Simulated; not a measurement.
# Cl4S2Bi2Ag2, r2SCAN with spin-orbit coupling: a self-consistent calculation at fixed positions

Program: an electronic-structure code (development build), plane waves with its own PAW datasets. The cell is a crystal's, with a point defect. It was generated, and needn't be a real material.

## Input

Lengths are in Å, energies in eV and positions fractional. Keys for the starting density, mixing and convergence are left out.

```yaml
crystal:
  lattice:
    - [3.988594, -0.041246, -0.002045]
    - [2.065508, -6.562407, 0.058894]
    - [0.004544, 0.077115, -8.802694]
  atoms:
    - { symbol: Cl, position: [0.383545, 0.29602, 0.421616] }
    - { symbol: S, position: [0.707377, 0.671133, 0.944474] }
    - { symbol: Cl, position: [0.662755, 0.65431, 0.545916] }
    - { symbol: Cl, position: [0.395131, 0.319769, 0.049329] }
    - { symbol: Bi, position: [0.298877, 0.447196, 0.744568] }
    - { symbol: Bi, position: [0.631466, 0.587923, 0.237635] }
    - { symbol: Ag, position: [0.023475, 0.011364, 0.500085] }
    - { symbol: Ag, position: [0.009685, 0.013058, 0.019083] }
    - { symbol: Cl, position: [0.909167, 0.188759, 0.745101] }
    - { symbol: S, position: [0.051038, 0.861505, 0.243945] }
kpoints:
  mp_grid: { grid: [5, 3, 2], shift: [0.5, 0.5, 0.5] }
magnetization:
  noncollinear: true
  spin_orbit: true
scf:
  occupations: { method: gaussian, width: 0.0574 }
hamiltonian:
  pseudopotentials: { kind: paw_fr }
  xc: r2scan
total_charge: 1
basis:
  ecutwfc: 500
```

## Result

- Free energy: -46103.3535 eV per cell, -4610.3353 eV per atom (its zero depends on the PAW datasets)
- Energy extrapolated to zero smearing: -46103.3500 eV per cell
- Valence electrons: 107
- k-points at the start of the run: 15
- Spin: spinor wavefunctions, with every site's spin moment under 0.01 μB

Electrons near each atom are the smooth valence density's integral over a sphere (radii in Å: Cl 1.28, S 1.32, Bi 1.40, Ag 1.40). The spheres may overlap, only waves up to 11 Å⁻¹ are summed, and the values aren't ionic charges.

| Atom | Electrons |
|---|---|
| Cl 1 | 6.17 |
| S 2 | 5.12 |
| Cl 3 | 6.19 |
| Cl 4 | 6.19 |
| Bi 5 | 12.53 |
| Bi 6 | 12.66 |
| Ag 7 | 17.91 |
| Ag 8 | 17.96 |
| Cl 9 | 6.31 |
| S 10 | 5.44 |

Long-wave Fourier components of the smooth valence density, as its integral over the cell times exp(-iG·r), in electrons:

| h k l | d, Å | Re | Im |
|---|---|---|---|
| 0 0 1 | 8.802 | -0.14 | -2.53 |
| 0 1 0 | 6.540 | 6.94 | -3.65 |
| 0 1 -1 | 5.295 | -11.8 | 4.21 |
| 0 1 1 | 5.205 | 11.0 | -3.97 |
| 0 0 2 | 4.401 | 14.8 | -5.44 |
| 1 1 0 | 3.837 | 29.5 | -3.95 |
| 1 0 0 | 3.792 | 16.2 | -2.18 |
| 0 1 -2 | 3.682 | 33.8 | -1.29 |
| 0 1 2 | 3.621 | 36.5 | -4.29 |
| 1 1 -1 | 3.523 | 9.44 | 5.46 |
| 1 1 1 | 3.512 | -8.71 | -0.81 |
| 1 0 1 | 3.491 | 8.05 | 5.11 |
| 1 0 -1 | 3.474 | -6.98 | -2.19 |
| 0 2 0 | 3.270 | 24.8 | -7.13 |

This state isn't known to be the ground state.
